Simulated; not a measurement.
# Bi2In2, PBEsol with spin-orbit coupling: a self-consistent calculation at fixed positions

Program: an electronic-structure code (development build), plane waves with its own PAW datasets. The cell matches entry 9008957 of the Crystallography Open Database, at 1.037 times its volume per atom.

## Input

Lengths are in Å, energies in eV and positions fractional. Keys for the starting density, mixing and convergence are left out.

```yaml
crystal:
  lattice:
    - [5.066508, 0.0, 0.0]
    - [0.0, 5.066508, 0.0]
    - [0.0, 0.0, 4.829632]
  atoms:
    - { symbol: Bi, position: [0.0, 0.5, 0.393] }
    - { symbol: Bi, position: [0.5, 0.0, 0.607] }
    - { symbol: In, position: [0.0, 0.0, 0.0] }
    - { symbol: In, position: [0.5, 0.5, 0.0] }
kpoints:
  mp_grid: { grid: [4, 4, 4], shift: [0.5, 0.5, 0.0] }
magnetization:
  noncollinear: true
  spin_orbit: true
scf:
  occupations: { method: fermi_dirac }
hamiltonian:
  pseudopotentials: { kind: paw_fr }
  xc: pbesol
basis:
  ecutwfc: 420
```

## Result

- Free energy: -35620.3998 eV per cell, -8905.1000 eV per atom (its zero depends on the PAW datasets)
- Energy extrapolated to zero smearing: -35620.3779 eV per cell
- Valence electrons: 56
- k-points at the start of the run: 9
- Spin: spinor wavefunctions, with every site's spin moment under 0.01 μB

Electrons near each atom are the smooth valence density's integral over a sphere (radii in Å: Bi 1.40, In 1.40). The spheres may overlap, only waves up to 11 Å⁻¹ are summed, and the values aren't ionic charges.

| Atom | Electrons |
|---|---|
| Bi 1 | 12.83 |
| Bi 2 | 12.83 |
| In 3 | 11.35 |
| In 4 | 11.35 |

Long-wave Fourier components of the smooth valence density, as its integral over the cell times exp(-iG·r), in electrons:

| h k l | d, Å | Re | Im |
|---|---|---|---|
| 0 0 1 | 4.830 | 2.59 | 0.00 |
| 1 1 0 | 3.583 | -1.46 | 0.00 |
| 1 -1 0 | 3.583 | -1.46 | 0.00 |
| 0 1 1 | 3.496 | 0.00 | 11.4 |
| 0 1 -1 | 3.496 | 0.00 | -11.4 |
| 1 0 1 | 3.496 | 0.00 | -11.4 |
| 1 0 -1 | 3.496 | 0.00 | 11.4 |
| 1 1 1 | 2.877 | 26.2 | 0.00 |
| 1 1 -1 | 2.877 | 26.2 | 0.00 |
| 1 -1 1 | 2.877 | 26.2 | 0.00 |
| 1 -1 -1 | 2.877 | 26.2 | 0.00 |
| 0 2 0 | 2.533 | 25.6 | 0.00 |
| 2 0 0 | 2.533 | 25.6 | 0.00 |
| 0 0 2 | 2.415 | 14.8 | 0.00 |

This state isn't known to be the ground state.
